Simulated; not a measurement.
# Cu5Sr, PBE +U: a self-consistent calculation at fixed positions

Program: an electronic-structure code (development build), plane waves with its own PAW datasets. The cell is disordered. It was generated, and needn't be a real material.

## Input

Lengths are in Å, energies in eV and positions fractional. Keys for the starting density, mixing and convergence are left out.

```yaml
crystal:
  lattice:
    - [4.013243, -0.362794, 0.954349]
    - [-0.082953, 5.139669, 0.98207]
    - [-0.647112, -0.631461, 4.938216]
  atoms:
    - { symbol: Cu, position: [0.965087, 0.785642, 0.771661] }
    - { symbol: Cu, position: [0.621075, 0.051561, 0.056558] }
    - { symbol: Sr, position: [0.288185, 0.497396, 0.134482] }
    - { symbol: Cu, position: [0.508021, 0.991449, 0.593992] }
    - { symbol: Cu, position: [0.073089, 0.974986, 0.306245] }
    - { symbol: Cu, position: [0.7272, 0.442131, 0.52759] }
kpoints:
  mp_grid: { grid: [5, 4, 4], shift: [0.0, 0.0, 0.0] }
magnetization:
  spin_polarized: false
scf:
  occupations: { method: tetrahedron }
  lower_state_search: "off"
hamiltonian:
  pseudopotentials: { kind: paw }
  xc: pbe
  hubbard:
    projectors: all-electron-ortho-atomic
    sites: [{ species: Cu, l: d, u_eff: 3.75 }]
basis:
  ecutwfc: 420
```

## Result

- Free energy: -36667.0438 eV per cell, -6111.1740 eV per atom (its zero depends on the PAW datasets)
- Valence electrons: 105
- k-points at the start of the run: 42
- Spin: not polarised

Electrons near each atom are the smooth valence density's integral over a sphere (radii in Å: Cu 1.40, Sr 1.40). The spheres may overlap, only waves up to 11 Å⁻¹ are summed, and the values aren't ionic charges.

| Atom | Electrons |
|---|---|
| Cu 1 | 18.57 |
| Cu 2 | 18.57 |
| Sr 3 | 8.10 |
| Cu 4 | 18.59 |
| Cu 5 | 18.60 |
| Cu 6 | 18.40 |

Eigenvalues of the Hubbard occupation matrices (for one spin):

- Cu 1 3d: 0.99 0.99 0.99 0.99 0.99
- Cu 2 3d: 0.98 0.99 0.99 0.99 0.99
- Cu 4 3d: 0.98 0.99 0.99 0.99 0.99
- Cu 5 3d: 0.98 0.99 0.99 0.99 0.99
- Cu 6 3d: 0.99 0.99 0.99 0.99 0.99

Long-wave Fourier components of the smooth valence density, as the integral over the cell of the density times exp(-iG·r), in electrons:

| h k l | d, Å | Re | Im |
|---|---|---|---|
| 0 1 0 | 5.212 | 31.1 | 8.70 |
| 0 0 1 | 4.976 | -13.9 | 2.08 |
| 1 0 0 | 4.106 | -1.39 | 18.5 |
| 0 1 1 | 3.732 | -7.53 | -4.56 |
| 0 1 -1 | 3.479 | 20.8 | 7.20 |
| 1 0 1 | 3.366 | -11.9 | -8.40 |
| 1 -1 0 | 3.333 | -12.0 | -24.5 |
| 1 1 0 | 3.127 | 0.72 | 15.2 |
| 1 0 -1 | 2.999 | 12.9 | -3.64 |
| 1 -1 1 | 2.836 | 12.0 | 12.4 |
| 1 1 1 | 2.819 | -13.6 | 12.4 |
| 1 -1 -1 | 2.708 | -11.1 | 30.6 |
| 0 2 0 | 2.606 | 38.9 | 12.4 |
| 1 1 -1 | 2.504 | 3.07 | 44.5 |

This state isn't known to be the ground state.
